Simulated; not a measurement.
# GdPd2Al3, PBE: a self-consistent calculation at fixed positions

Program: an electronic-structure code (development build), plane waves with its own PAW datasets. The cell is strained, with displaced atoms. It was generated, and needn't be a real material.

## Input

Lengths are in Å, energies in eV and positions fractional. Keys for the starting density, mixing and convergence are left out.

```yaml
crystal:
  lattice:
    - [5.29356, -0.040528, 0.03961]
    - [-2.681878, 4.4555, -0.054215]
    - [0.030808, -0.030903, 4.204612]
  atoms:
    - { symbol: Gd, position: [0.985564, 0.003785, 0.013889], spin: -0.11 }
    - { symbol: Pd, position: [0.323794, 0.653879, 0.945236], spin: -4.03 }
    - { symbol: Pd, position: [0.654675, 0.318595, 0.993906], spin: -4.03 }
    - { symbol: Al, position: [0.490561, 0.011368, 0.509403] }
    - { symbol: Al, position: [0.46483, 0.462502, 0.537953] }
    - { symbol: Al, position: [0.964315, 0.441449, 0.479731] }
kpoints:
  mp_grid: { grid: [4, 4, 4], shift: [0.5, 0.0, 0.5] }
magnetization:
  spin_polarized: true
scf:
  occupations: { method: fermi_dirac }
  lower_state_search: "off"
hamiltonian:
  pseudopotentials: { kind: paw }
  xc: pbe
basis:
  ecutwfc: 420
```

## Result

- Free energy: -24894.1639 eV per cell, -4149.0273 eV per atom (its zero depends on the PAW datasets)
- Valence electrons: 63
- Spin: collinear
- Total spin moment of the cell: about -7.0 μB

Electrons near each atom are the smooth valence density's integral over a sphere (radii in Å: Gd 1.40, Pd 1.40, Al 1.40). The spheres may overlap, only waves up to 11 Å⁻¹ are summed, and the values aren't ionic charges. The spin moments are the program's own, from other spheres that don't overlap.

| Atom | Electrons | Spin moment, μB |
|---|---|---|
| Gd 1 | 15.79 | -6.95 |
| Pd 2 | 17.63 | 0.01 |
| Pd 3 | 17.67 | 0.01 |
| Al 4 | 2.64 | 0.01 |
| Al 5 | 2.64 | 0.01 |
| Al 6 | 2.55 | 0.01 |

Long-wave Fourier components of the smooth valence density, as its integral over the cell times exp(-iG·r), in electrons:

| h k l | d, Å | Re | Im |
|---|---|---|---|
| 1 -1 0 | 4.576 | -2.56 | 1.86 |
| 1 0 0 | 4.514 | -2.75 | 0.15 |
| 0 1 0 | 4.434 | -2.15 | -2.63 |
| 0 0 1 | 4.204 | 36.9 | 4.50 |
| 1 -1 1 | 3.128 | -3.42 | -2.10 |
| 1 0 1 | 3.084 | 2.80 | -2.49 |
| 0 1 -1 | 3.074 | 2.67 | 2.08 |
| 1 0 -1 | 3.069 | -3.98 | 4.04 |
| 1 -1 -1 | 3.065 | 2.62 | 3.75 |
| 0 1 1 | 3.028 | -3.21 | -4.80 |
| 2 -1 0 | 2.646 | 29.5 | 2.82 |
| 1 -2 0 | 2.598 | 29.0 | -1.05 |
| 1 1 0 | 2.564 | 28.6 | 3.70 |
| 2 -2 0 | 2.288 | -1.32 | 2.11 |

This state isn't known to be the ground state.
